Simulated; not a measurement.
# Ti4Cl4O4, PBE +U: a self-consistent calculation at fixed positions

Program: an electronic-structure code (development build), plane waves with its own PAW datasets. The cell matches entry 1538554 of the Crystallography Open Database, at 0.962 times its volume per atom.

## Input

Lengths are in Å, energies in eV and positions fractional. Keys for the starting density, mixing and convergence are left out.

```yaml
crystal:
  lattice:
    - [3.74155614, 0.0, 0.0]
    - [0.0, 3.33679677, 0.0]
    - [0.0, 0.0, 15.85472073]
  atoms:
    - { symbol: Ti, position: [0.0, 0.5, 0.061], spin: 1.0 }
    - { symbol: Ti, position: [0.0, 0.5, 0.561], spin: -1.0 }
    - { symbol: Ti, position: [0.5, 0.0, 0.439], spin: 1.0 }
    - { symbol: Ti, position: [0.5, 0.0, 0.939], spin: -1.0 }
    - { symbol: Cl, position: [0.0, 0.0, 0.16] }
    - { symbol: Cl, position: [0.0, 0.0, 0.66] }
    - { symbol: Cl, position: [0.5, 0.5, 0.34] }
    - { symbol: Cl, position: [0.5, 0.5, 0.84] }
    - { symbol: O, position: [0.0, 0.0, 0.4675] }
    - { symbol: O, position: [0.0, 0.0, 0.9675] }
    - { symbol: O, position: [0.5, 0.5, 0.0325] }
    - { symbol: O, position: [0.5, 0.5, 0.5325] }
kpoints:
  mp_grid: { grid: [5, 5, 2], shift: [0.0, 0.0, 0.5] }
magnetization:
  spin_polarized: true
scf:
  occupations: { method: fermi_dirac, width: 0.023 }
  lower_state_search: "off"
hamiltonian:
  pseudopotentials: { kind: paw }
  xc: pbe
  hubbard:
    projectors: all-electron-ortho-atomic
    sites: [{ species: Ti, l: d, u_eff: 3.87 }]
basis:
  ecutwfc: 420
```

## Result

- Free energy: -16593.2594 eV per cell, -1382.7716 eV per atom (its zero depends on the PAW datasets)
- Energy extrapolated to zero smearing: -16593.2594 eV per cell
- Valence electrons: 100
- k-points at the start of the run: 9
- Spin: collinear
- Total spin moment of the cell: about 0.0 μB

Electrons near each atom are the smooth valence density's integral over a sphere (radii in Å: Ti 1.40, Cl 1.28, O 0.95). The spheres may overlap, only waves up to 11 Å⁻¹ are summed, and the values aren't ionic charges. The spin moments are the program's own, from other spheres that don't overlap.

| Atom | Electrons | Spin moment, μB |
|---|---|---|
| Ti 1 | 11.51 | 0.67 |
| Ti 2 | 11.51 | -0.67 |
| Ti 3 | 11.51 | 0.67 |
| Ti 4 | 11.51 | -0.67 |
| Cl 5 | 6.38 | 0.01 |
| Cl 6 | 6.38 | -0.01 |
| Cl 7 | 6.38 | 0.01 |
| Cl 8 | 6.38 | -0.01 |
| O 9 | 5.82 | -0.03 |
| O 10 | 5.82 | 0.03 |
| O 11 | 5.82 | -0.03 |
| O 12 | 5.82 | 0.03 |

Long-wave Fourier components of the smooth valence density, as its integral over the cell times exp(-iG·r), in electrons:

| h k l | d, Å | Re | Im |
|---|---|---|---|
| 0 0 2 | 7.927 | 41.7 | 0.00 |
| 0 0 4 | 3.964 | 3.26 | 0.00 |
| 1 0 2 | 3.384 | 0.00 | -29.0 |
| 1 0 -2 | 3.384 | 0.00 | 29.0 |
| 0 1 2 | 3.075 | 0.00 | 14.2 |
| 0 1 -2 | 3.075 | 0.00 | -14.2 |
| 1 0 4 | 2.721 | 0.00 | -5.31 |
| 1 0 -4 | 2.721 | 0.00 | 5.31 |
| 0 0 6 | 2.643 | -0.63 | 0.00 |
| 0 1 4 | 2.553 | 0.00 | 45.0 |
| 0 1 -4 | 2.553 | 0.00 | -45.0 |
| 1 1 0 | 2.490 | 1.25 | 0.00 |
| 1 -1 0 | 2.490 | 1.25 | 0.00 |
| 1 1 2 | 2.376 | -7.02 | 0.00 |

This state isn't known to be the ground state.
